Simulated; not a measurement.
# WC, PBEsol: a self-consistent calculation at fixed positions

Program: an electronic-structure code (development build), plane waves with its own PAW datasets. The cell matches entry 2100657 of the Crystallography Open Database, at 1.027 times its volume per atom.

## Input

Lengths are in Å, energies in eV and positions fractional. Keys for the starting density, mixing and convergence are left out.

```yaml
crystal:
  lattice:
    - [2.92504061, 0.0, 0.0]
    - [-1.4625203, 2.53315519, 0.0]
    - [0.0, 0.0, 2.8593581]
  atoms:
    - { symbol: W, position: [0.0, 0.0, 0.0] }
    - { symbol: C, position: [0.6667, 0.3333, 0.5] }
kpoints:
  mp_grid: { grid: [7, 7, 6], shift: [0.0, 0.0, 0.5] }
magnetization:
  spin_polarized: false
scf:
  occupations: { method: gaussian, width: 0.0146 }
  lower_state_search: "off"
hamiltonian:
  pseudopotentials: { kind: paw }
  xc: pbesol
basis:
  ecutwfc: 420
```

## Result

- Free energy: -10503.7094 eV per cell, -5251.8547 eV per atom (its zero depends on the PAW datasets)
- Energy extrapolated to zero smearing: -10503.7093 eV per cell
- Valence electrons: 18
- k-points at the start of the run: 48
- Spin: not polarised

Electrons near each atom are the smooth valence density's integral over a sphere (radii in Å: W 1.40, C 1.06). The spheres may overlap, only waves up to 11 Å⁻¹ are summed, and the values aren't ionic charges.

| Atom | Electrons |
|---|---|
| W 1 | 12.91 |
| C 2 | 4.02 |

Long-wave Fourier components of the smooth valence density, as its integral over the cell times exp(-iG·r), in electrons:

| h k l | d, Å | Re | Im |
|---|---|---|---|
| 0 0 1 | 2.859 | 4.67 | 0.00 |
| 1 -1 0 | 2.533 | 4.90 | -1.61 |
| 0 1 0 | 2.533 | 4.90 | -1.61 |
| 1 0 0 | 2.533 | 4.90 | 1.61 |
| 1 -1 1 | 1.896 | 3.97 | 0.92 |
| 1 -1 -1 | 1.896 | 3.97 | 0.92 |
| 0 1 1 | 1.896 | 3.97 | 0.92 |
| 0 1 -1 | 1.896 | 3.97 | 0.92 |
| 1 0 1 | 1.896 | 3.97 | -0.92 |
| 1 0 -1 | 1.896 | 3.97 | -0.92 |
| 2 -1 0 | 1.462 | 2.10 | 0.00 |
| 1 -2 0 | 1.462 | 2.10 | 0.00 |
| 1 1 0 | 1.462 | 2.10 | 0.00 |
| 0 0 2 | 1.430 | 1.90 | 0.00 |

This state isn't known to be the ground state.
